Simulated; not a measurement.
# Ge4Ag4Ba2, PBE: a self-consistent calculation at fixed positions

Program: an electronic-structure code (development build), plane waves with its own PAW datasets. The cell is strained, with displaced atoms. It was generated, and needn't be a real material.

## Input

Lengths are in Å, energies in eV and positions fractional. Keys for the starting density, mixing and convergence are left out.

```yaml
crystal:
  lattice:
    - [-2.141317, 2.351756, 5.337042]
    - [4.532163, 0.043379, 0.088323]
    - [2.228075, 6.946274, -5.253175]
  atoms:
    - { symbol: Ge, position: [0.091308, 0.386253, 0.294998] }
    - { symbol: Ge, position: [0.590439, 0.430233, 0.816538] }
    - { symbol: Ge, position: [0.424703, 0.605489, 0.201739] }
    - { symbol: Ge, position: [0.902679, 0.602619, 0.689338] }
    - { symbol: Ag, position: [0.106631, 0.259947, 0.625427] }
    - { symbol: Ag, position: [0.63088, 0.240842, 0.157411] }
    - { symbol: Ag, position: [0.393528, 0.722657, 0.883797] }
    - { symbol: Ag, position: [0.875204, 0.785312, 0.400804] }
    - { symbol: Ba, position: [0.027287, 0.008093, 0.010827] }
    - { symbol: Ba, position: [0.492428, 0.982103, 0.510076] }
kpoints:
  mp_grid: { grid: [3, 4, 2], shift: [0.0, 0.5, 0.0] }
magnetization:
  spin_polarized: false
scf:
  occupations: { method: fermi_dirac }
  lower_state_search: "off"
hamiltonian:
  pseudopotentials: { kind: paw }
  xc: pbe
basis:
  ecutwfc: 420
```

## Result

- Free energy: -59443.6284 eV per cell, -5944.3628 eV per atom (its zero depends on the PAW datasets)
- Energy extrapolated to zero smearing: -59443.5625 eV per cell
- Valence electrons: 152
- k-points at the start of the run: 12
- Spin: not polarised

Electrons near each atom are the smooth valence density's integral over a sphere (radii in Å: Ge 1.40, Ag 1.40, Ba 1.40). The spheres may overlap, only waves up to 11 Å⁻¹ are summed, and the values aren't ionic charges.

| Atom | Electrons |
|---|---|
| Ge 1 | 13.01 |
| Ge 2 | 13.05 |
| Ge 3 | 13.06 |
| Ge 4 | 13.06 |
| Ag 5 | 18.06 |
| Ag 6 | 18.11 |
| Ag 7 | 18.13 |
| Ag 8 | 18.12 |
| Ba 9 | 7.39 |
| Ba 10 | 7.41 |

Long-wave Fourier components of the smooth valence density, as its integral over the cell times exp(-iG·r), in electrons:

| h k l | d, Å | Re | Im |
|---|---|---|---|
| 0 0 1 | 8.473 | -3.30 | -1.78 |
| 1 0 0 | 5.712 | -0.57 | 3.17 |
| 1 0 -1 | 5.357 | -41.7 | -6.43 |
| 1 0 1 | 4.292 | -27.9 | -0.93 |
| 0 0 2 | 4.237 | -23.5 | -0.91 |
| 0 1 0 | 4.230 | -25.2 | 1.34 |
| 1 -1 -1 | 4.115 | -19.8 | -2.08 |
| 0 1 1 | 4.060 | -10.2 | -5.79 |
| 1 -1 0 | 3.953 | 6.53 | 8.34 |
| 1 0 -2 | 3.866 | 5.66 | 4.18 |
| 0 1 -1 | 3.559 | 1.09 | 6.02 |
| 1 -1 -2 | 3.493 | 6.76 | -9.72 |
| 0 1 2 | 3.274 | -3.38 | 9.07 |
| 1 -1 1 | 3.214 | -3.88 | 4.90 |

This state isn't known to be the ground state.
